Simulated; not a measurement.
# P2Te2Au2, revPBE: a self-consistent calculation at fixed positions

Program: an electronic-structure code (development build), plane waves with its own PAW datasets. The cell is a known structure type with other elements put in, at an estimated volume. It was generated, and needn't be a real material.

## Input

Lengths are in Å, energies in eV and positions fractional. Keys for the starting density, mixing and convergence are left out.

```yaml
crystal:
  lattice:
    - [0.0, 3.956382, 0.0]
    - [3.956382, 0.0, 0.0]
    - [1.978191, 1.978191, -8.2148]
  atoms:
    - { symbol: P, position: [0.5, 0.0, 0.0] }
    - { symbol: P, position: [0.0, 0.5, 0.0] }
    - { symbol: Te, position: [0.3095, 0.3095, 0.381] }
    - { symbol: Te, position: [0.6905, 0.6905, 0.619] }
    - { symbol: Au, position: [0.1145, 0.1145, 0.771] }
    - { symbol: Au, position: [0.8855, 0.8855, 0.229] }
kpoints:
  mp_grid: { grid: [5, 5, 3], shift: [0.0, 0.0, 0.5] }
magnetization:
  spin_polarized: false
scf:
  occupations: { method: fermi_dirac }
  lower_state_search: "off"
hamiltonian:
  pseudopotentials: { kind: paw }
  xc: revpbe
basis:
  ecutwfc: 420
```

## Result

- Free energy: -41804.6162 eV per cell, -6967.4360 eV per atom (its zero depends on the PAW datasets)
- Energy extrapolated to zero smearing: -41804.5493 eV per cell
- Valence electrons: 80
- k-points at the start of the run: 24
- Spin: not polarised

Electrons near each atom are the smooth valence density's integral over a sphere (radii in Å: P 1.39, Te 1.40, Au 1.40). The spheres may overlap, only waves up to 11 Å⁻¹ are summed, and the values aren't ionic charges.

| Atom | Electrons |
|---|---|
| P 1 | 4.20 |
| P 2 | 4.20 |
| Te 3 | 13.93 |
| Te 4 | 13.93 |
| Au 5 | 17.80 |
| Au 6 | 17.80 |

Long-wave Fourier components of the smooth valence density, as its integral over the cell times exp(-iG·r), in electrons:

| h k l | d, Å | Re | Im |
|---|---|---|---|
| 0 0 1 | 8.215 | -8.18 | 0.00 |
| 0 0 2 | 4.107 | -20.5 | 0.00 |
| 0 1 0 | 3.846 | 12.8 | 0.00 |
| 0 1 1 | 3.846 | 12.8 | 0.00 |
| 1 0 0 | 3.846 | 12.8 | 0.00 |
| 1 0 1 | 3.846 | 12.8 | 0.00 |
| 0 1 2 | 3.207 | 4.04 | 0.00 |
| 0 1 -1 | 3.207 | 4.04 | 0.00 |
| 1 0 2 | 3.207 | 4.04 | 0.00 |
| 1 0 -1 | 3.207 | 4.04 | 0.00 |
| 1 1 1 | 2.798 | 36.6 | 0.00 |
| 1 -1 0 | 2.798 | 36.6 | 0.00 |
| 0 0 3 | 2.738 | 5.04 | 0.00 |
| 1 1 0 | 2.648 | -11.8 | 0.00 |

This state isn't known to be the ground state.
